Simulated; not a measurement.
# Rb8H24, r2SCAN: a self-consistent calculation at fixed positions

Program: an electronic-structure code (development build), plane waves with its own PAW datasets. The cell is a slab in vacuum. It was generated, and needn't be a real material.

## Input

Lengths are in Å, energies in eV and positions fractional. Keys for the starting density, mixing and convergence are left out.

```yaml
crystal:
  lattice:
    - [8.938356, 0.0, 0.0]
    - [1.981376, 8.218842, 0.0]
    - [0.0, 0.0, 23.79701493]
  atoms:
    - { symbol: Rb, position: [0.346479, 0.63711, 0.47353268] }
    - { symbol: Rb, position: [0.568123, 0.858672, 0.61893385] }
    - { symbol: Rb, position: [0.835691, 0.20231, 0.46179426] }
    - { symbol: Rb, position: [0.067503, 0.397811, 0.60260766] }
    - { symbol: Rb, position: [0.952334, 0.659441, 0.43963204] }
    - { symbol: Rb, position: [0.186625, 0.865444, 0.58630166] }
    - { symbol: Rb, position: [0.472215, 0.105339, 0.45025271] }
    - { symbol: Rb, position: [0.697996, 0.323524, 0.59564379] }
    - { symbol: H, position: [0.897172, 0.414715, 0.39285144] }
    - { symbol: H, position: [0.10874, 0.620622, 0.54054073] }
    - { symbol: H, position: [0.562131, 0.35064, 0.49537833] }
    - { symbol: H, position: [0.787599, 0.557904, 0.64281234] }
    - { symbol: H, position: [0.196529, 0.675631, 0.37349654] }
    - { symbol: H, position: [0.41918, 0.877947, 0.52299224] }
    - { symbol: H, position: [0.755544, 0.952906, 0.41845486] }
    - { symbol: H, position: [0.972743, 0.157655, 0.56171935] }
    - { symbol: H, position: [0.677217, 0.608677, 0.39712048] }
    - { symbol: H, position: [0.909279, 0.831247, 0.54454007] }
    - { symbol: H, position: [0.204379, 0.04346, 0.40978265] }
    - { symbol: H, position: [0.426433, 0.246615, 0.54971195] }
    - { symbol: H, position: [0.414767, 0.477283, 0.37503541] }
    - { symbol: H, position: [0.634147, 0.68589, 0.51788165] }
    - { symbol: H, position: [0.882075, 0.062686, 0.35718766] }
    - { symbol: H, position: [0.107653, 0.25804, 0.50216625] }
    - { symbol: H, position: [0.480594, 0.794367, 0.40288296] }
    - { symbol: H, position: [0.706304, 0.015654, 0.54039074] }
    - { symbol: H, position: [0.091823, 0.930989, 0.45999002] }
    - { symbol: H, position: [0.324019, 0.146578, 0.60787329] }
    - { symbol: H, position: [0.597193, 0.288391, 0.37214949] }
    - { symbol: H, position: [0.822194, 0.501908, 0.51817515] }
    - { symbol: H, position: [0.215247, 0.372993, 0.44556831] }
    - { symbol: H, position: [0.447058, 0.586591, 0.59017769] }
kpoints:
  mp_grid: { grid: [2, 3, 1], shift: [0.5, 0.0, 0.0] }
magnetization:
  spin_polarized: false
scf:
  occupations: { method: fermi_dirac }
  lower_state_search: "off"
hamiltonian:
  pseudopotentials: { kind: paw }
  xc: r2scan
efield:
  axis: 3
  dipole_correction: true
  amplitude: 0.093
basis:
  ecutwfc: 500
```

## Result

- Free energy: -26574.0932 eV per cell, -830.4404 eV per atom (its zero depends on the PAW datasets)
- Energy extrapolated to zero smearing: -26573.9191 eV per cell
- Valence electrons: 96
- k-points at the start of the run: 3
- Spin: not polarised

Electrons near each atom are the smooth valence density's integral over a sphere (radii in Å: Rb 1.40, H 0.66). The spheres may overlap, only waves up to 11 Å⁻¹ are summed, and the values aren't ionic charges.

| Atom | Electrons |
|---|---|
| Rb 1 | 7.51 |
| Rb 2 | 7.47 |
| Rb 3 | 7.51 |
| Rb 4 | 7.49 |
| Rb 5 | 7.49 |
| Rb 6 | 7.49 |
| Rb 7 | 7.49 |
| Rb 8 | 7.49 |
| H 9 | 0.51 |
| H 10 | 0.57 |
| H 11 | 0.54 |
| H 12 | 0.58 |
| H 13 | 0.49 |
| H 14 | 0.58 |
| H 15 | 0.50 |
| H 16 | 0.57 |
| H 17 | 0.41 |
| H 18 | 0.44 |
| H 19 | 0.43 |
| H 20 | 0.43 |
| H 21 | 0.41 |
| H 22 | 0.41 |
| H 23 | 0.42 |
| H 24 | 0.44 |
| H 25 | 0.47 |
| H 26 | 0.51 |
| H 27 | 0.47 |
| H 28 | 0.52 |
| H 29 | 0.46 |
| H 30 | 0.51 |
| H 31 | 0.47 |
| H 32 | 0.56 |

Long-wave Fourier components of the smooth valence density, as its integral over the cell times exp(-iG·r), in electrons:

| h k l | d, Å | Re | Im |
|---|---|---|---|
| 0 0 1 | 23.797 | -83.2 | 8.54 |
| 0 0 2 | 11.899 | 50.9 | -11.2 |
| 1 0 0 | 8.689 | -1.06 | 2.58 |
| 0 1 0 | 8.219 | -2.10 | 0.36 |
| 1 0 1 | 8.162 | 0.64 | -2.48 |
| 1 0 -1 | 8.162 | 0.49 | -0.42 |
| 0 0 3 | 7.932 | -14.2 | 5.60 |
| 0 1 1 | 7.769 | 1.32 | -0.05 |
| 0 1 -1 | 7.769 | 1.82 | 0.09 |
| 1 0 2 | 7.017 | -0.51 | 0.01 |
| 1 0 -2 | 7.017 | 1.35 | -2.06 |
| 1 1 0 | 6.822 | 3.43 | -2.47 |
| 0 1 2 | 6.762 | -0.50 | -0.73 |
| 0 1 -2 | 6.762 | -0.28 | -0.89 |

This state isn't known to be the ground state.
